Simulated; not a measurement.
# HgAs2Pt6, HSE06: a self-consistent calculation at fixed positions

Program: an electronic-structure code (development build), plane waves with its own PAW datasets. The cell is a known structure type with other elements put in, at an estimated volume. It was generated, and needn't be a real material.

## Input

Lengths are in Å, energies in eV and positions fractional. Keys for the starting density, mixing and convergence are left out.

```yaml
crystal:
  lattice:
    - [5.438595, 0.0, 0.0]
    - [-2.719297, 4.709965, 0.0]
    - [0.0, 0.0, 5.590084]
  atoms:
    - { symbol: Hg, position: [0.0, 0.0, 0.0] }
    - { symbol: As, position: [0.3333, 0.6667, 0.5] }
    - { symbol: As, position: [0.6667, 0.3333, 0.5] }
    - { symbol: Pt, position: [0.38, 0.0, 0.2955] }
    - { symbol: Pt, position: [0.0, 0.38, 0.2955] }
    - { symbol: Pt, position: [0.62, 0.62, 0.2955] }
    - { symbol: Pt, position: [0.0, 0.62, 0.7045] }
    - { symbol: Pt, position: [0.62, 0.0, 0.7045] }
    - { symbol: Pt, position: [0.38, 0.38, 0.7045] }
kpoints:
  mp_grid: { grid: [2, 2, 2], shift: [0, 0, 0] }
magnetization:
  spin_polarized: false
scf:
  occupations: { method: fermi_dirac }
hamiltonian:
  pseudopotentials: { kind: paw }
  xc: hse06
basis:
  ecutwfc: 420
```

## Result

The hybrid ran on the mesh above. Its free energy and density were then corrected to a 4×4×3 mesh, by adding the change that a PBE run showed between the two meshes.

- Free energy: -98664.7257 eV per cell, -10962.7473 eV per atom (its zero depends on the PAW datasets)
- Valence electrons: 158
- k-points at the start of the run: 6
- Spin: not polarised

Electrons near each atom are the smooth valence density's integral over a sphere (radii in Å: Hg 1.40, As 1.40, Pt 1.40). The spheres may overlap, only waves up to 11 Å⁻¹ are summed, and the values aren't ionic charges.

| Atom | Electrons |
|---|---|
| Hg 1 | 18.93 |
| As 2 | 18.59 |
| As 3 | 18.59 |
| Pt 4 | 17.88 |
| Pt 5 | 17.88 |
| Pt 6 | 17.88 |
| Pt 7 | 17.88 |
| Pt 8 | 17.88 |
| Pt 9 | 17.88 |

Long-wave Fourier components of the smooth valence density, as its integral over the cell times exp(-iG·r), in electrons:

| h k l | d, Å | Re | Im |
|---|---|---|---|
| 0 0 1 | 5.590 | -35.1 | 0.00 |
| 0 1 0 | 4.710 | -9.45 | 0.00 |
| 1 0 0 | 4.710 | -9.45 | 0.00 |
| 1 -1 0 | 4.710 | -9.46 | 0.00 |
| 0 1 1 | 3.602 | 28.5 | 0.00 |
| 0 1 -1 | 3.602 | 28.5 | 0.00 |
| 1 0 1 | 3.602 | 28.5 | 0.00 |
| 1 0 -1 | 3.602 | 28.5 | 0.00 |
| 1 -1 1 | 3.602 | 28.6 | 0.00 |
| 1 -1 -1 | 3.602 | 28.6 | 0.00 |
| 0 0 2 | 2.795 | -20.0 | 0.00 |
| 1 1 0 | 2.719 | 2.68 | 0.00 |
| 1 -2 0 | 2.719 | 2.68 | 0.00 |
| 2 -1 0 | 2.719 | 2.68 | 0.00 |

This state isn't known to be the ground state.
